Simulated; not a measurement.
# CdFeO3, PBE0: a self-consistent calculation at fixed positions

Program: an electronic-structure code (development build), plane waves with its own PAW datasets. The cell is a known structure type with other elements put in, at an estimated volume. It was generated, and needn't be a real material.

## Input

Lengths are in Å, energies in eV and positions fractional. Keys for the starting density, mixing and convergence are left out.

```yaml
crystal:
  lattice:
    - [3.64594304, 0.0, 0.0]
    - [0.0, 3.64594304, 0.0]
    - [0.0, 0.0, 3.64594304]
  atoms:
    - { symbol: Cd, position: [0.0, 0.0, 0.0], spin: 0.0 }
    - { symbol: Fe, position: [0.5, 0.5, 0.5], spin: 4.0 }
    - { symbol: O, position: [0.0, 0.0, 0.5], spin: 0.0 }
    - { symbol: O, position: [0.5, 0.0, 0.0], spin: 0.0 }
    - { symbol: O, position: [0.0, 0.5, 0.0], spin: 0.0 }
kpoints:
  mp_grid: { grid: [3, 3, 3], shift: [0, 0, 0] }
magnetization:
  spin_polarized: true
scf:
  occupations: { method: fermi_dirac }
hamiltonian:
  pseudopotentials: { kind: paw }
  xc: pbe0
basis:
  ecutwfc: 420
```

## Result

The hybrid ran on the mesh above. Its free energy and density were then corrected to a 5×5×5 mesh, by adding the change that a PBE run showed between the two meshes.

- Free energy: -14427.0001 eV per cell, -2885.4000 eV per atom (its zero depends on the PAW datasets)
- Valence electrons: 54
- Spin: collinear
- Total spin moment of the cell: about 4.2 μB

Electrons near each atom are the smooth valence density's integral over a sphere (radii in Å: Cd 1.40, Fe 1.40, O 0.95). The spheres may overlap, only waves up to 11 Å⁻¹ are summed, and the values aren't ionic charges. The spin moments are the program's own, from other spheres that don't overlap.

| Atom | Electrons | Spin moment, μB |
|---|---|---|
| Cd 1 | 21.49 | 0.00 |
| Fe 2 | 14.54 | 3.72 |
| O 3 | 5.91 | 0.04 |
| O 4 | 5.91 | 0.04 |
| O 5 | 5.90 | 0.06 |

Long-wave Fourier components of the smooth valence density, as its integral over the cell times exp(-iG·r), in electrons:

| h k l | d, Å | Re | Im |
|---|---|---|---|
| 0 0 1 | 3.646 | 7.62 | 0.00 |
| 0 1 0 | 3.646 | 7.51 | 0.00 |
| 1 0 0 | 3.646 | 7.62 | 0.00 |
| 0 1 1 | 2.578 | 18.1 | 0.00 |
| 0 1 -1 | 2.578 | 18.1 | 0.00 |
| 1 0 1 | 2.578 | 18.0 | 0.00 |
| 1 0 -1 | 2.578 | 18.0 | 0.00 |
| 1 1 0 | 2.578 | 18.1 | 0.00 |
| 1 -1 0 | 2.578 | 18.1 | 0.00 |
| 1 1 1 | 2.105 | -8.81 | 0.00 |
| 1 1 -1 | 2.105 | -8.81 | 0.00 |
| 1 -1 1 | 2.105 | -8.81 | 0.00 |
| 1 -1 -1 | 2.105 | -8.81 | 0.00 |
| 0 0 2 | 1.823 | 23.9 | 0.00 |

This state isn't known to be the ground state. A hybrid can settle in a wrong state on a partly filled d or f shell, so these values are doubtful.
